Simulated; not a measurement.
# Cs2MoBr6Na, PBE: a self-consistent calculation at fixed positions

Program: an electronic-structure code (development build), plane waves with its own PAW datasets. The cell is a known structure type with other elements put in, then strained and with its atoms displaced. It was generated, and needn't be a real material.

## Input

Lengths are in Å, energies in eV and positions fractional. Keys for the starting density, mixing and convergence are left out.

```yaml
crystal:
  lattice:
    - [-0.00049, 5.311019, 5.30754]
    - [5.322286, -0.021819, 5.328869]
    - [5.318628, 5.328689, -0.01816]
  atoms:
    - { symbol: Cs, position: [0.743886, 0.734778, 0.773185] }
    - { symbol: Cs, position: [0.27476, 0.268968, 0.248736] }
    - { symbol: Mo, position: [0.465154, 0.509731, 0.501603] }
    - { symbol: Br, position: [0.296654, 0.775824, 0.701944] }
    - { symbol: Br, position: [0.712625, 0.257913, 0.736758] }
    - { symbol: Br, position: [0.718447, 0.262292, 0.320206] }
    - { symbol: Br, position: [0.255838, 0.733065, 0.256309] }
    - { symbol: Br, position: [0.707161, 0.713404, 0.261783] }
    - { symbol: Br, position: [0.2465, 0.295494, 0.746186] }
    - { symbol: Na, position: [0.003793, 0.958122, 0.021059] }
kpoints:
  mp_grid: { grid: [3, 3, 3], shift: [0.0, 0.5, 0.5] }
magnetization:
  spin_polarized: false
scf:
  occupations: { method: fermi_dirac }
  lower_state_search: "off"
hamiltonian:
  pseudopotentials: { kind: paw }
  xc: pbe
basis:
  ecutwfc: 420
```

## Result

- Free energy: -34492.9220 eV per cell, -3449.2922 eV per atom (its zero depends on the PAW datasets)
- Energy extrapolated to zero smearing: -34492.7508 eV per cell
- Valence electrons: 83
- k-points at the start of the run: 14
- Spin: not polarised

Electrons near each atom are the smooth valence density's integral over a sphere (radii in Å: Cs 1.40, Mo 1.40, Br 1.40, Na 1.40). The spheres may overlap, only waves up to 11 Å⁻¹ are summed, and the values aren't ionic charges.

| Atom | Electrons |
|---|---|
| Cs 1 | 6.69 |
| Cs 2 | 6.69 |
| Mo 3 | 13.05 |
| Br 4 | 6.18 |
| Br 5 | 6.16 |
| Br 6 | 6.29 |
| Br 7 | 6.24 |
| Br 8 | 6.27 |
| Br 9 | 6.28 |
| Na 10 | 8.29 |

Long-wave Fourier components of the smooth valence density, as its integral over the cell times exp(-iG·r), in electrons:

| h k l | d, Å | Re | Im |
|---|---|---|---|
| 0 1 0 | 6.168 | -8.82 | 2.84 |
| 0 0 1 | 6.162 | -8.26 | -0.67 |
| 1 0 0 | 6.135 | -10.5 | -2.88 |
| 1 1 1 | 6.135 | -8.01 | -1.35 |
| 1 0 1 | 5.331 | 17.3 | 1.46 |
| 1 1 0 | 5.327 | 17.7 | 2.97 |
| 0 1 1 | 5.321 | 18.0 | 3.11 |
| 0 1 -1 | 3.782 | 16.1 | 2.39 |
| 1 -1 0 | 3.767 | 16.5 | 0.34 |
| 1 2 1 | 3.766 | 18.0 | 5.99 |
| 1 1 2 | 3.764 | 17.8 | 0.69 |
| 1 0 -1 | 3.764 | 18.3 | 2.10 |
| 2 1 1 | 3.754 | 17.1 | -3.55 |
| 1 -1 1 | 3.221 | 0.45 | -5.12 |

This state isn't known to be the ground state.
